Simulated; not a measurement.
# Ca2Cl2Se2, PBEsol: a self-consistent calculation at fixed positions

Program: an electronic-structure code (development build), plane waves with its own PAW datasets. The cell is a known structure type with other elements put in, at an estimated volume. It was generated, and needn't be a real material.

## Input

Lengths are in Å, energies in eV and positions fractional. Keys for the starting density, mixing and convergence are left out.

```yaml
crystal:
  lattice:
    - [4.153083, 0.0, 0.0]
    - [0.0, 4.153083, 0.0]
    - [0.0, 0.0, 7.271629]
  atoms:
    - { symbol: Ca, position: [0.25, 0.25, 0.1962] }
    - { symbol: Ca, position: [0.75, 0.75, 0.8038] }
    - { symbol: Cl, position: [0.25, 0.25, 0.6432] }
    - { symbol: Cl, position: [0.75, 0.75, 0.3568] }
    - { symbol: Se, position: [0.75, 0.25, 0.0] }
    - { symbol: Se, position: [0.25, 0.75, 0.0] }
kpoints:
  mp_grid: { grid: [4, 4, 3], shift: [0.0, 0.0, 0.5] }
magnetization:
  spin_polarized: false
scf:
  occupations: { method: fermi_dirac, width: 0.0293 }
  lower_state_search: "off"
hamiltonian:
  pseudopotentials: { kind: paw }
  xc: pbesol
basis:
  ecutwfc: 420
```

## Result

- Free energy: -16563.5861 eV per cell, -2760.5977 eV per atom (its zero depends on the PAW datasets)
- Energy extrapolated to zero smearing: -16563.5759 eV per cell
- Valence electrons: 66
- k-points at the start of the run: 12
- Spin: not polarised

Electrons near each atom are the smooth valence density's integral over a sphere (radii in Å: Ca 1.40, Cl 1.28, Se 1.40). The spheres may overlap, only waves up to 11 Å⁻¹ are summed, and the values aren't ionic charges.

| Atom | Electrons |
|---|---|
| Ca 1 | 8.88 |
| Ca 2 | 8.88 |
| Cl 3 | 6.18 |
| Cl 4 | 6.18 |
| Se 5 | 15.28 |
| Se 6 | 15.28 |

Long-wave Fourier components of the smooth valence density, as its integral over the cell times exp(-iG·r), in electrons:

| h k l | d, Å | Re | Im |
|---|---|---|---|
| 0 0 1 | 7.272 | 27.6 | 0.00 |
| 0 0 2 | 3.636 | 12.1 | 0.00 |
| 0 1 1 | 3.606 | -5.24 | 0.00 |
| 0 1 -1 | 3.606 | 5.24 | 0.00 |
| 1 0 1 | 3.606 | -5.24 | 0.00 |
| 1 0 -1 | 3.606 | 5.24 | 0.00 |
| 1 1 0 | 2.937 | 3.73 | 0.00 |
| 1 -1 0 | 2.937 | -3.73 | 0.00 |
| 0 1 2 | 2.736 | -12.6 | 0.00 |
| 0 1 -2 | 2.736 | 12.6 | 0.00 |
| 1 0 2 | 2.736 | -12.6 | 0.00 |
| 1 0 -2 | 2.736 | 12.6 | 0.00 |
| 1 1 1 | 2.723 | 20.7 | 0.00 |
| 1 1 -1 | 2.723 | 20.7 | 0.00 |

This state isn't known to be the ground state.
